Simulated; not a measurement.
# Mn2S4K4, a composed functional: a self-consistent calculation at fixed positions

Program: an electronic-structure code (development build), plane waves with its own PAW datasets. The cell is strained, with displaced atoms. It was generated, and needn't be a real material.

## Input

Lengths are in Å, energies in eV and positions fractional. Keys for the starting density, mixing and convergence are left out.

```yaml
crystal:
  lattice:
    - [-0.018089, 0.017392, 6.272952]
    - [7.014588, -0.011193, -0.020293]
    - [3.506137, 6.355195, -3.12884]
  atoms:
    - { symbol: Mn, position: [0.251812, 0.985247, 0.014379] }
    - { symbol: Mn, position: [0.765807, 0.991997, 0.996493] }
    - { symbol: S, position: [0.885096, 0.297163, 0.780697] }
    - { symbol: S, position: [0.093312, 0.697792, 0.22837] }
    - { symbol: S, position: [0.611318, 0.087889, 0.207487] }
    - { symbol: S, position: [0.403681, 0.912502, 0.786029] }
    - { symbol: K, position: [0.139899, 0.185803, 0.300884] }
    - { symbol: K, position: [0.84883, 0.783483, 0.718612] }
    - { symbol: K, position: [0.380391, 0.481369, 0.714348] }
    - { symbol: K, position: [0.642169, 0.505029, 0.296216] }
kpoints:
  mp_grid: { grid: [3, 3, 3], shift: [0.5, 0.5, 0.0] }
magnetization:
  spin_polarized: false
scf:
  occupations: { method: fermi_dirac }
  lower_state_search: "off"
hamiltonian:
  pseudopotentials: { kind: paw }
  xc: { exchange: r2scan, correlation: pbe }
basis:
  ecutwfc: 500
```

## Result

- Free energy: -17606.7653 eV per cell, -1760.6765 eV per atom (its zero depends on the PAW datasets)
- Energy extrapolated to zero smearing: -17606.6679 eV per cell
- Valence electrons: 90
- k-points at the start of the run: 14
- Spin: not polarised

Electrons near each atom are the smooth valence density's integral over a sphere (radii in Å: Mn 1.40, S 1.32, K 1.40). The spheres may overlap, only waves up to 11 Å⁻¹ are summed, and the values aren't ionic charges.

| Atom | Electrons |
|---|---|
| Mn 1 | 14.09 |
| Mn 2 | 14.26 |
| S 3 | 5.33 |
| S 4 | 5.35 |
| S 5 | 5.31 |
| S 6 | 5.31 |
| K 7 | 7.84 |
| K 8 | 7.83 |
| K 9 | 7.84 |
| K 10 | 7.84 |

Long-wave Fourier components of the smooth valence density, as its integral over the cell times exp(-iG·r), in electrons:

| h k l | d, Å | Re | Im |
|---|---|---|---|
| 0 0 1 | 6.369 | 23.7 | -0.51 |
| 0 1 0 | 6.153 | 22.1 | 1.63 |
| 0 1 1 | 6.136 | 22.9 | 0.34 |
| 1 0 0 | 5.640 | 0.10 | 1.88 |
| 1 0 -1 | 5.615 | 3.09 | 2.31 |
| 1 -1 -1 | 4.689 | 1.41 | -0.18 |
| 1 1 0 | 4.662 | 2.19 | -0.84 |
| 1 -1 0 | 3.788 | 7.05 | -1.74 |
| 1 1 1 | 3.766 | -5.07 | 0.35 |
| 1 -1 -2 | 3.765 | -3.06 | 0.11 |
| 1 1 -1 | 3.759 | 7.19 | 2.09 |
| 0 1 -1 | 3.638 | 32.5 | 3.70 |
| 0 1 2 | 3.627 | 31.9 | -0.66 |
| 1 0 1 | 3.525 | -1.20 | -0.97 |

This state isn't known to be the ground state.
